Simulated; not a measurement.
# Lu3In4Rh4, PBE: a self-consistent calculation at fixed positions

Program: an electronic-structure code (development build), plane waves with its own PAW datasets. The cell is a crystal's, with a point defect. It was generated, and needn't be a real material.

## Input

Lengths are in Å, energies in eV and positions fractional. Keys for the starting density, mixing and convergence are left out.

```yaml
crystal:
  lattice:
    - [6.921326, -0.003537, 0.021403]
    - [-0.002117, 4.200347, 0.036345]
    - [0.026299, 0.074622, 8.544592]
  atoms:
    - { symbol: Lu, position: [0.039826, 0.24574, 0.823712] }
    - { symbol: Lu, position: [0.468323, 0.714942, 0.333095] }
    - { symbol: Lu, position: [0.962212, 0.727486, 0.18784] }
    - { symbol: In, position: [0.138142, 0.254346, 0.447794] }
    - { symbol: In, position: [0.344475, 0.763103, 0.946384] }
    - { symbol: In, position: [0.639637, 0.244091, 0.062262] }
    - { symbol: In, position: [0.852118, 0.736734, 0.563424] }
    - { symbol: Rh, position: [0.745235, 0.24954, 0.372536] }
    - { symbol: Rh, position: [0.763814, 0.748698, 0.850275] }
    - { symbol: Rh, position: [0.256921, 0.256132, 0.143645] }
    - { symbol: Rh, position: [0.259488, 0.733504, 0.645914] }
kpoints:
  mp_grid: { grid: [3, 4, 2], shift: [0.0, 0.5, 0.5] }
magnetization:
  spin_polarized: false
scf:
  occupations: { method: fermi_dirac }
  lower_state_search: "off"
hamiltonian:
  pseudopotentials: { kind: paw }
  xc: pbe
basis:
  ecutwfc: 420
```

## Result

- Free energy: -92204.9525 eV per cell, -8382.2684 eV per atom (its zero depends on the PAW datasets)
- Energy extrapolated to zero smearing: -92204.8511 eV per cell
- Valence electrons: 195
- k-points at the start of the run: 12
- Spin: not polarised

Electrons near each atom are the smooth valence density's integral over a sphere (radii in Å: Lu 1.40, In 1.40, Rh 1.40). The spheres may overlap, only waves up to 11 Å⁻¹ are summed, and the values aren't ionic charges.

| Atom | Electrons |
|---|---|
| Lu 1 | 22.86 |
| Lu 2 | 22.85 |
| Lu 3 | 22.83 |
| In 4 | 11.62 |
| In 5 | 11.60 |
| In 6 | 11.55 |
| In 7 | 11.64 |
| Rh 8 | 16.30 |
| Rh 9 | 16.20 |
| Rh 10 | 16.33 |
| Rh 11 | 16.15 |

Long-wave Fourier components of the smooth valence density, as its integral over the cell times exp(-iG·r), in electrons:

| h k l | d, Å | Re | Im |
|---|---|---|---|
| 0 0 1 | 8.543 | 6.20 | -19.3 |
| 1 0 0 | 6.921 | 21.8 | -5.07 |
| 1 0 1 | 5.394 | 9.63 | 18.7 |
| 1 0 -1 | 5.362 | 0.12 | -20.7 |
| 0 0 2 | 4.272 | -19.2 | 17.8 |
| 0 1 0 | 4.200 | -8.63 | 19.2 |
| 0 1 1 | 3.795 | 2.79 | -3.71 |
| 0 1 -1 | 3.743 | 4.37 | -15.2 |
| 1 0 2 | 3.645 | -33.9 | -9.66 |
| 1 0 -2 | 3.625 | 5.07 | 13.9 |
| 1 -1 0 | 3.592 | 5.96 | 17.5 |
| 1 1 0 | 3.589 | -4.33 | -15.5 |
| 2 0 0 | 3.461 | -6.38 | 9.83 |
| 1 1 1 | 3.330 | 4.22 | 4.35 |

This state isn't known to be the ground state.
